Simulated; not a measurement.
# NbF6Rb2, PBE0: a self-consistent calculation at fixed positions

Program: an electronic-structure code (development build), plane waves with its own PAW datasets. The cell matches entry 4030277 of the Crystallography Open Database, at 1.000 times its volume per atom.

## Input

Lengths are in Å, energies in eV and positions fractional. Keys for the starting density, mixing and convergence are left out.

```yaml
crystal:
  lattice:
    - [3.035657, 5.257909, 0.0]
    - [-3.035657, 5.257909, 0.0]
    - [0.0, 0.0, 4.800927]
  atoms:
    - { symbol: Nb, position: [0.0, 0.0, 0.0] }
    - { symbol: F, position: [0.156, 0.688, 0.202] }
    - { symbol: F, position: [0.156, 0.156, 0.202] }
    - { symbol: F, position: [0.688, 0.156, 0.202] }
    - { symbol: F, position: [0.844, 0.312, 0.798] }
    - { symbol: F, position: [0.312, 0.844, 0.798] }
    - { symbol: F, position: [0.844, 0.844, 0.798] }
    - { symbol: Rb, position: [0.33333, 0.33334, 0.669] }
    - { symbol: Rb, position: [0.66667, 0.66666, 0.331] }
kpoints:
  mp_grid: { grid: [2, 2, 3], shift: [0, 0, 0] }
magnetization:
  spin_polarized: false
scf:
  occupations: { method: fermi_dirac, width: 0.0295 }
hamiltonian:
  pseudopotentials: { kind: paw }
  xc: pbe0
basis:
  ecutwfc: 420
```

## Result

The hybrid ran on the mesh above. Its free energy and density were then corrected to a 4×4×4 mesh, by adding the change that a PBE run showed between the two meshes.

- Free energy: -15952.3838 eV per cell, -1772.4871 eV per atom (its zero depends on the PAW datasets)
- Valence electrons: 73
- k-points at the start of the run: 4
- Spin: not polarised

Electrons near each atom are the smooth valence density's integral over a sphere (radii in Å: Nb 1.40, F 0.96, Rb 1.40). The spheres may overlap, only waves up to 11 Å⁻¹ are summed, and the values aren't ionic charges.

| Atom | Electrons |
|---|---|
| Nb 1 | 12.51 |
| F 2 | 6.81 |
| F 3 | 6.81 |
| F 4 | 6.81 |
| F 5 | 6.81 |
| F 6 | 6.81 |
| F 7 | 6.81 |
| Rb 8 | 7.45 |
| Rb 9 | 7.45 |

Long-wave Fourier components of the smooth valence density, as its integral over the cell times exp(-iG·r), in electrons:

| h k l | d, Å | Re | Im |
|---|---|---|---|
| 0 1 0 | 5.258 | 12.9 | 0.00 |
| 1 0 0 | 5.258 | 12.9 | 0.00 |
| 1 1 0 | 5.258 | 12.9 | 0.00 |
| 0 0 1 | 4.801 | 14.8 | 0.00 |
| 0 1 1 | 3.545 | 11.9 | 0.00 |
| 0 1 -1 | 3.545 | 13.5 | 0.00 |
| 1 0 1 | 3.545 | 11.9 | 0.00 |
| 1 0 -1 | 3.545 | 13.5 | 0.00 |
| 1 1 1 | 3.545 | 13.5 | 0.00 |
| 1 1 -1 | 3.545 | 11.9 | 0.00 |
| 1 2 0 | 3.036 | 4.62 | 0.00 |
| 1 -1 0 | 3.036 | 4.62 | 0.00 |
| 2 1 0 | 3.036 | 4.62 | 0.00 |
| 0 2 0 | 2.629 | -12.7 | 0.00 |

This state isn't known to be the ground state.
